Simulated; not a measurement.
# AgFeO2, PBE: a self-consistent calculation at fixed positions

Program: an electronic-structure code (development build), plane waves with its own PAW datasets. The cell is a crystal's, with a point defect. It was generated, and needn't be a real material.

## Input

Lengths are in Å, energies in eV and positions fractional. Keys for the starting density, mixing and convergence are left out.

```yaml
crystal:
  lattice:
    - [3.096329, 0.028721, 0.031537]
    - [-1.523291, 2.666624, 0.022366]
    - [-1.475571, 0.969081, 6.09319]
  atoms:
    - { symbol: Ag, position: [0.987726, 0.003955, 0.9943] }
    - { symbol: Fe, position: [0.097668, 0.854983, 0.349721] }
    - { symbol: O, position: [0.885301, 0.087576, 0.662816] }
    - { symbol: O, position: [0.488782, 0.528177, 0.492146] }
kpoints:
  mp_grid: { grid: [7, 7, 3], shift: [0.0, 0.5, 0.5] }
magnetization:
  spin_polarized: false
scf:
  occupations: { method: fermi_dirac }
  lower_state_search: "off"
hamiltonian:
  pseudopotentials: { kind: paw }
  xc: pbe
basis:
  ecutwfc: 420
```

## Result

- Free energy: -13197.7035 eV per cell, -3299.4259 eV per atom (its zero depends on the PAW datasets)
- Energy extrapolated to zero smearing: -13197.6047 eV per cell
- Valence electrons: 47
- k-points at the start of the run: 74
- Spin: not polarised

Electrons near each atom are the smooth valence density's integral over a sphere (radii in Å: Ag 1.40, Fe 1.40, O 0.95). The spheres may overlap, only waves up to 11 Å⁻¹ are summed, and the values aren't ionic charges.

| Atom | Electrons |
|---|---|
| Ag 1 | 18.27 |
| Fe 2 | 16.10 |
| O 3 | 5.41 |
| O 4 | 5.50 |

Long-wave Fourier components of the smooth valence density, as its integral over the cell times exp(-iG·r), in electrons:

| h k l | d, Å | Re | Im |
|---|---|---|---|
| 0 0 1 | 6.093 | 0.04 | -6.63 |
| 0 0 2 | 3.047 | 11.3 | 8.14 |
| 1 0 0 | 2.685 | 19.2 | -2.89 |
| 0 1 0 | 2.641 | 17.3 | 6.66 |
| 1 -1 -1 | 2.631 | 18.3 | 3.58 |
| 0 1 1 | 2.592 | 18.0 | -6.39 |
| 1 0 -1 | 2.569 | 15.5 | 7.07 |
| 1 -1 0 | 2.556 | 16.3 | -4.60 |
| 1 0 1 | 2.359 | 1.04 | -0.57 |
| 1 -1 -2 | 2.296 | 0.72 | 2.82 |
| 0 1 -1 | 2.283 | 0.60 | -2.59 |
| 0 1 2 | 2.192 | -5.37 | 1.92 |
| 1 -1 1 | 2.154 | -4.61 | 4.38 |
| 1 0 -2 | 2.140 | -4.28 | -3.92 |

This state isn't known to be the ground state.
